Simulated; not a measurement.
# O6Co2Nd2In2Tl2, PBE: a self-consistent calculation at fixed positions

Program: an electronic-structure code (development build), plane waves with its own PAW datasets. The cell is a stack of two films. It was generated, and needn't be a real material.

## Input

Lengths are in Å, energies in eV and positions fractional. Keys for the starting density, mixing and convergence are left out.

```yaml
crystal:
  lattice:
    - [3.765725, 0.098652, -0.026549]
    - [-0.098652, -3.685684, 0.112098]
    - [-0.112186, -0.473691, 16.313674]
  atoms:
    - { symbol: O, position: [0.762702, 0.247293, 0.166615] }
    - { symbol: O, position: [0.690702, 0.217362, 0.409641] }
    - { symbol: O, position: [0.226769, 0.249711, 0.057978] }
    - { symbol: O, position: [0.213101, 0.23273, 0.288258] }
    - { symbol: O, position: [0.237631, 0.70589, 0.17066] }
    - { symbol: O, position: [0.182689, 0.76259, 0.412361] }
    - { symbol: Co, position: [0.228792, 0.217793, 0.172746] }
    - { symbol: Co, position: [0.229726, 0.272007, 0.401599] }
    - { symbol: Nd, position: [0.728528, 0.727176, 0.056179] }
    - { symbol: Nd, position: [0.74543, 0.712764, 0.292541] }
    - { symbol: In, position: [0.361542, 0.811554, 0.672318] }
    - { symbol: In, position: [0.351542, 0.765009, 0.912001] }
    - { symbol: Tl, position: [0.867261, 0.269621, 0.543698] }
    - { symbol: Tl, position: [0.844398, 0.26744, 0.789504] }
kpoints:
  mp_grid: { grid: [5, 5, 2], shift: [0.0, 0.5, 0.0] }
magnetization:
  spin_polarized: false
scf:
  occupations: { method: fermi_dirac }
  lower_state_search: "off"
hamiltonian:
  pseudopotentials: { kind: paw }
  xc: pbe
basis:
  ecutwfc: 420
```

## Result

- Free energy: -62401.8530 eV per cell, -4457.2752 eV per atom (its zero depends on the PAW datasets)
- Energy extrapolated to zero smearing: -62401.2049 eV per cell
- Valence electrons: 150
- k-points at the start of the run: 26
- Spin: not polarised

Electrons near each atom are the smooth valence density's integral over a sphere (radii in Å: O 0.95, Co 1.39, Nd 1.40, In 1.40, Tl 1.40). The spheres may overlap, only waves up to 11 Å⁻¹ are summed, and the values aren't ionic charges.

| Atom | Electrons |
|---|---|
| O 1 | 5.73 |
| O 2 | 5.71 |
| O 3 | 5.61 |
| O 4 | 5.72 |
| O 5 | 5.73 |
| O 6 | 5.64 |
| Co 7 | 18.49 |
| Co 8 | 18.08 |
| Nd 9 | 11.55 |
| Nd 10 | 11.44 |
| In 11 | 11.35 |
| In 12 | 11.47 |
| Tl 13 | 11.27 |
| Tl 14 | 11.29 |

Long-wave Fourier components of the smooth valence density, as its integral over the cell times exp(-iG·r), in electrons:

| h k l | d, Å | Re | Im |
|---|---|---|---|
| 0 0 1 | 16.291 | -1.06 | -33.3 |
| 0 0 2 | 8.145 | -8.44 | -0.17 |
| 0 0 3 | 5.430 | -6.10 | -16.7 |
| 0 0 4 | 4.073 | -18.2 | 14.0 |
| 1 0 0 | 3.761 | 4.47 | -21.2 |
| 0 1 0 | 3.677 | 0.66 | -20.4 |
| 1 0 -1 | 3.674 | 7.25 | 5.51 |
| 1 0 1 | 3.656 | -21.3 | -6.21 |
| 0 1 1 | 3.633 | -17.2 | 18.8 |
| 0 1 -1 | 3.542 | 17.6 | 12.7 |
| 1 0 -2 | 3.430 | -2.54 | 3.13 |
| 0 1 2 | 3.428 | -2.00 | -0.63 |
| 1 0 2 | 3.400 | 1.81 | 2.33 |
| 0 1 -2 | 3.280 | -2.10 | 6.14 |

This state isn't known to be the ground state.
